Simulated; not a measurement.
# Y2Rh4, r2SCAN0: a self-consistent calculation at fixed positions

Program: an electronic-structure code (development build), plane waves with its own PAW datasets. The cell is strained, with displaced atoms. It was generated, and needn't be a real material.

## Input

Lengths are in Å, energies in eV and positions fractional. Keys for the starting density, mixing and convergence are left out.

```yaml
crystal:
  lattice:
    - [-0.004957, 3.808781, 3.790694]
    - [3.803322, -0.00551, 3.791248]
    - [3.808341, 3.814353, -0.010529]
  atoms:
    - { symbol: "Y", position: [0.030742, 0.971004, 0.988195] }
    - { symbol: "Y", position: [0.24915, 0.248739, 0.214197] }
    - { symbol: Rh, position: [0.625857, 0.592326, 0.651671] }
    - { symbol: Rh, position: [0.118962, 0.634037, 0.633637] }
    - { symbol: Rh, position: [0.594546, 0.643161, 0.13801] }
    - { symbol: Rh, position: [0.569489, 0.12347, 0.68831] }
kpoints:
  mp_grid: { grid: [3, 3, 2], shift: [0, 0, 0] }
magnetization:
  spin_polarized: false
scf:
  occupations: { method: fermi_dirac }
hamiltonian:
  pseudopotentials: { kind: paw }
  xc: r2scan0
basis:
  ecutwfc: 500
```

## Result

The hybrid ran on the mesh above. Its free energy and density were then corrected to a 4×4×4 mesh, by adding the change that an r2SCAN run showed between the two meshes.

- Free energy: -33377.4110 eV per cell, -5562.9018 eV per atom (its zero depends on the PAW datasets)
- Valence electrons: 90
- k-points at the start of the run: 10
- Spin: not polarised

Electrons near each atom are the smooth valence density's integral over a sphere (radii in Å: Y 1.40, Rh 1.40). The spheres may overlap, only waves up to 11 Å⁻¹ are summed, and the values aren't ionic charges.

| Atom | Electrons |
|---|---|
| Y 1 | 8.87 |
| Y 2 | 8.89 |
| Rh 3 | 16.39 |
| Rh 4 | 16.40 |
| Rh 5 | 16.43 |
| Rh 6 | 16.48 |

Long-wave Fourier components of the smooth valence density, as its integral over the cell times exp(-iG·r), in electrons:

| h k l | d, Å | Re | Im |
|---|---|---|---|
| 0 0 1 | 4.403 | -4.27 | 16.9 |
| 0 1 0 | 4.396 | -11.9 | 12.8 |
| 1 0 0 | 4.395 | -16.0 | 4.98 |
| 1 1 1 | 4.387 | -15.1 | -10.2 |
| 1 0 1 | 3.814 | -3.88 | -2.16 |
| 0 1 1 | 3.808 | 6.32 | -0.96 |
| 1 1 0 | 3.796 | -0.72 | -0.69 |
| 1 1 2 | 2.695 | 7.55 | -0.52 |
| 1 -1 0 | 2.695 | 8.60 | -5.01 |
| 0 1 -1 | 2.695 | 8.95 | -0.55 |
| 1 0 -1 | 2.692 | 6.35 | 2.41 |
| 2 1 1 | 2.687 | 8.13 | 5.38 |
| 1 2 1 | 2.685 | 8.77 | -2.20 |
| 1 0 2 | 2.301 | 16.5 | 9.93 |

This state isn't known to be the ground state.
